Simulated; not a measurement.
# Ba2Sb4, PBE: a self-consistent calculation at fixed positions

Program: an electronic-structure code (development build), plane waves with its own PAW datasets. The cell is strained, with displaced atoms. It was generated, and needn't be a real material.

## Input

Lengths are in Å, energies in eV and positions fractional. Keys for the starting density, mixing and convergence are left out.

```yaml
crystal:
  lattice:
    - [5.182046, 0.045192, -0.021036]
    - [0.038033, 4.392959, 0.123042]
    - [-1.928622, 0.244463, 9.406518]
  atoms:
    - { symbol: Ba, position: [0.410382, 0.253038, 0.284947] }
    - { symbol: Ba, position: [0.569122, 0.739671, 0.728712] }
    - { symbol: Sb, position: [0.848313, 0.238936, 0.029147] }
    - { symbol: Sb, position: [0.197849, 0.742684, 0.972376] }
    - { symbol: Sb, position: [0.060518, 0.232984, 0.589422] }
    - { symbol: Sb, position: [0.933095, 0.741629, 0.392431] }
kpoints:
  mp_grid: { grid: [4, 4, 2], shift: [0.5, 0.0, 0.0] }
magnetization:
  spin_polarized: false
scf:
  occupations: { method: fermi_dirac }
  lower_state_search: "off"
hamiltonian:
  pseudopotentials: { kind: paw }
  xc: pbe
basis:
  ecutwfc: 420
```

## Result

- Free energy: -37841.2573 eV per cell, -6306.8762 eV per atom (its zero depends on the PAW datasets)
- Energy extrapolated to zero smearing: -37841.2364 eV per cell
- Valence electrons: 80
- k-points at the start of the run: 16
- Spin: not polarised

Electrons near each atom are the smooth valence density's integral over a sphere (radii in Å: Ba 1.40, Sb 1.40). The spheres may overlap, only waves up to 11 Å⁻¹ are summed, and the values aren't ionic charges.

| Atom | Electrons |
|---|---|
| Ba 1 | 7.39 |
| Ba 2 | 7.38 |
| Sb 3 | 13.05 |
| Sb 4 | 13.07 |
| Sb 5 | 13.13 |
| Sb 6 | 13.12 |

Long-wave Fourier components of the smooth valence density, as the integral over the cell of the density times exp(-iG·r), in electrons:

| h k l | d, Å | Re | Im |
|---|---|---|---|
| 0 0 1 | 9.388 | 1.76 | -1.32 |
| 1 0 0 | 5.071 | 22.0 | -1.91 |
| 1 0 -1 | 4.903 | -8.58 | 0.72 |
| 0 0 2 | 4.694 | 18.2 | 1.66 |
| 0 1 0 | 4.387 | 0.42 | 0.04 |
| 1 0 1 | 4.121 | -1.72 | -2.94 |
| 0 1 1 | 4.063 | -1.74 | 1.73 |
| 0 1 -1 | 3.892 | 0.94 | 0.63 |
| 1 0 -2 | 3.864 | 23.0 | -0.66 |
| 1 1 0 | 3.365 | 6.73 | -2.56 |
| 0 1 2 | 3.298 | -21.1 | -3.99 |
| 1 -1 -1 | 3.272 | -8.39 | 3.68 |
| 1 -1 0 | 3.272 | -4.61 | 3.11 |
| 1 1 -1 | 3.267 | 7.37 | -2.55 |

This state isn't known to be the ground state.
